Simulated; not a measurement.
# Br4Be2, PBE: a self-consistent calculation at fixed positions

Program: an electronic-structure code (development build), plane waves with its own PAW datasets. The cell is a known structure type with other elements put in, then strained and with its atoms displaced. It was generated, and needn't be a real material.

## Input

Lengths are in Å, energies in eV and positions fractional. Keys for the starting density, mixing and convergence are left out.

```yaml
crystal:
  lattice:
    - [0.005859, -0.01053, 5.513476]
    - [5.58178, -0.014795, 0.005924]
    - [2.774233, 5.159028, -2.763654]
  atoms:
    - { symbol: Br, position: [0.090685, 0.141571, 0.24426] }
    - { symbol: Br, position: [0.846996, 0.945067, 0.751613] }
    - { symbol: Br, position: [0.400443, 0.309445, 0.796843] }
    - { symbol: Br, position: [0.5934, 0.702829, 0.191197] }
    - { symbol: Be, position: [0.25242, 0.962747, 0.007197] }
    - { symbol: Be, position: [0.778348, 0.976761, 0.02989] }
kpoints:
  mp_grid: { grid: [4, 4, 4], shift: [0.0, 0.5, 0.0] }
magnetization:
  spin_polarized: false
scf:
  occupations: { method: gaussian, width: 0.2607 }
  lower_state_search: "off"
hamiltonian:
  pseudopotentials: { kind: paw }
  xc: pbe
basis:
  ecutwfc: 420
```

## Result

- Free energy: -11323.2325 eV per cell, -1887.2054 eV per atom (its zero depends on the PAW datasets)
- Energy extrapolated to zero smearing: -11323.2325 eV per cell
- Valence electrons: 32
- k-points at the start of the run: 32
- Spin: not polarised

Electrons near each atom are the smooth valence density's integral over a sphere (radii in Å: Br 1.40, Be 1.31). The spheres may overlap, only waves up to 11 Å⁻¹ are summed, and the values aren't ionic charges.

| Atom | Electrons |
|---|---|
| Br 1 | 6.10 |
| Br 2 | 6.21 |
| Br 3 | 6.18 |
| Br 4 | 6.36 |
| Be 5 | 2.36 |
| Be 6 | 2.58 |

Long-wave Fourier components of the smooth valence density, as its integral over the cell times exp(-iG·r), in electrons:

| h k l | d, Å | Re | Im |
|---|---|---|---|
| 0 0 1 | 5.161 | 6.08 | -0.06 |
| 0 1 0 | 4.921 | 6.89 | -1.77 |
| 0 1 1 | 4.899 | 4.69 | 1.47 |
| 1 0 -1 | 4.871 | -1.10 | 1.52 |
| 1 0 0 | 4.856 | -0.97 | 1.19 |
| 1 1 0 | 3.927 | -0.47 | -0.06 |
| 1 -1 -1 | 3.918 | -1.27 | 0.66 |
| 1 1 -1 | 3.135 | 11.1 | -0.73 |
| 1 -1 0 | 3.122 | 10.4 | 3.03 |
| 1 -1 -2 | 3.119 | -11.7 | -2.46 |
| 1 1 1 | 3.115 | -11.9 | 0.32 |
| 0 1 -1 | 2.936 | -1.41 | -0.18 |
| 1 0 -2 | 2.924 | -2.14 | -0.78 |
| 0 1 2 | 2.922 | 0.89 | 1.35 |

This state isn't known to be the ground state.
